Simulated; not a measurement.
# Be4O8H4, r2SCAN: a self-consistent calculation at fixed positions

Program: an electronic-structure code (development build), plane waves with its own PAW datasets. The cell is a known structure type with other elements put in, at an estimated volume. It was generated, and needn't be a real material.

## Input

Lengths are in Å, energies in eV and positions fractional. Keys for the starting density, mixing and convergence are left out.

```yaml
crystal:
  lattice:
    - [4.1264, 0.0, 0.0]
    - [0.0, 8.833178, 0.0]
    - [0.0, 0.0, 2.667487]
  atoms:
    - { symbol: Be, position: [0.0451, 0.8554, 0.25] }
    - { symbol: Be, position: [0.9549, 0.1446, 0.75] }
    - { symbol: Be, position: [0.5451, 0.6446, 0.75] }
    - { symbol: Be, position: [0.4549, 0.3554, 0.25] }
    - { symbol: O, position: [0.712, 0.1989, 0.25] }
    - { symbol: O, position: [0.288, 0.8011, 0.75] }
    - { symbol: O, position: [0.212, 0.3011, 0.75] }
    - { symbol: O, position: [0.788, 0.6989, 0.25] }
    - { symbol: O, position: [0.197, 0.0532, 0.25] }
    - { symbol: O, position: [0.803, 0.9468, 0.75] }
    - { symbol: O, position: [0.697, 0.4468, 0.75] }
    - { symbol: O, position: [0.303, 0.5532, 0.25] }
    - { symbol: H, position: [0.4095, 0.0876, 0.25] }
    - { symbol: H, position: [0.5905, 0.9124, 0.75] }
    - { symbol: H, position: [0.9095, 0.4124, 0.75] }
    - { symbol: H, position: [0.0905, 0.5876, 0.25] }
kpoints:
  mp_grid: { grid: [4, 2, 7], shift: [0.0, 0.0, 0.0] }
magnetization:
  spin_polarized: false
scf:
  occupations: { method: fermi_dirac }
  lower_state_search: "off"
hamiltonian:
  pseudopotentials: { kind: paw }
  xc: r2scan
basis:
  ecutwfc: 500
```

## Result

- Free energy: -4984.4162 eV per cell, -311.5260 eV per atom (its zero depends on the PAW datasets)
- Energy extrapolated to zero smearing: -4984.2459 eV per cell
- Valence electrons: 60
- k-points at the start of the run: 24
- Spin: not polarised

Electrons near each atom are the smooth valence density's integral over a sphere (radii in Å: Be 1.31, O 0.95, H 0.66). The spheres may overlap, only waves up to 11 Å⁻¹ are summed, and the values aren't ionic charges.

| Atom | Electrons |
|---|---|
| Be 1 | 3.65 |
| Be 2 | 3.65 |
| Be 3 | 3.65 |
| Be 4 | 3.65 |
| O 5 | 5.69 |
| O 6 | 5.69 |
| O 7 | 5.69 |
| O 8 | 5.69 |
| O 9 | 5.92 |
| O 10 | 5.92 |
| O 11 | 5.92 |
| O 12 | 5.92 |
| H 13 | 1.19 |
| H 14 | 1.19 |
| H 15 | 1.19 |
| H 16 | 1.19 |

Long-wave Fourier components of the smooth valence density, as its integral over the cell times exp(-iG·r), in electrons:

| h k l | d, Å | Re | Im |
|---|---|---|---|
| 0 2 0 | 4.417 | -0.12 | 0.00 |
| 1 1 0 | 3.739 | 4.76 | 0.00 |
| 1 -1 0 | 3.739 | 4.76 | 0.00 |
| 1 2 0 | 3.015 | -0.57 | 0.00 |
| 1 -2 0 | 3.015 | 0.57 | 0.00 |
| 1 3 0 | 2.397 | 4.77 | 0.00 |
| 1 -3 0 | 2.397 | 4.77 | 0.00 |
| 0 2 1 | 2.283 | -18.1 | 0.00 |
| 0 2 -1 | 2.283 | 18.1 | 0.00 |
| 1 0 1 | 2.240 | -0.86 | 0.00 |
| 1 0 -1 | 2.240 | 0.86 | 0.00 |
| 0 4 0 | 2.208 | 5.67 | 0.00 |
| 1 1 1 | 2.171 | 2.58 | 0.00 |
| 1 1 -1 | 2.171 | -2.58 | 0.00 |

This state isn't known to be the ground state.
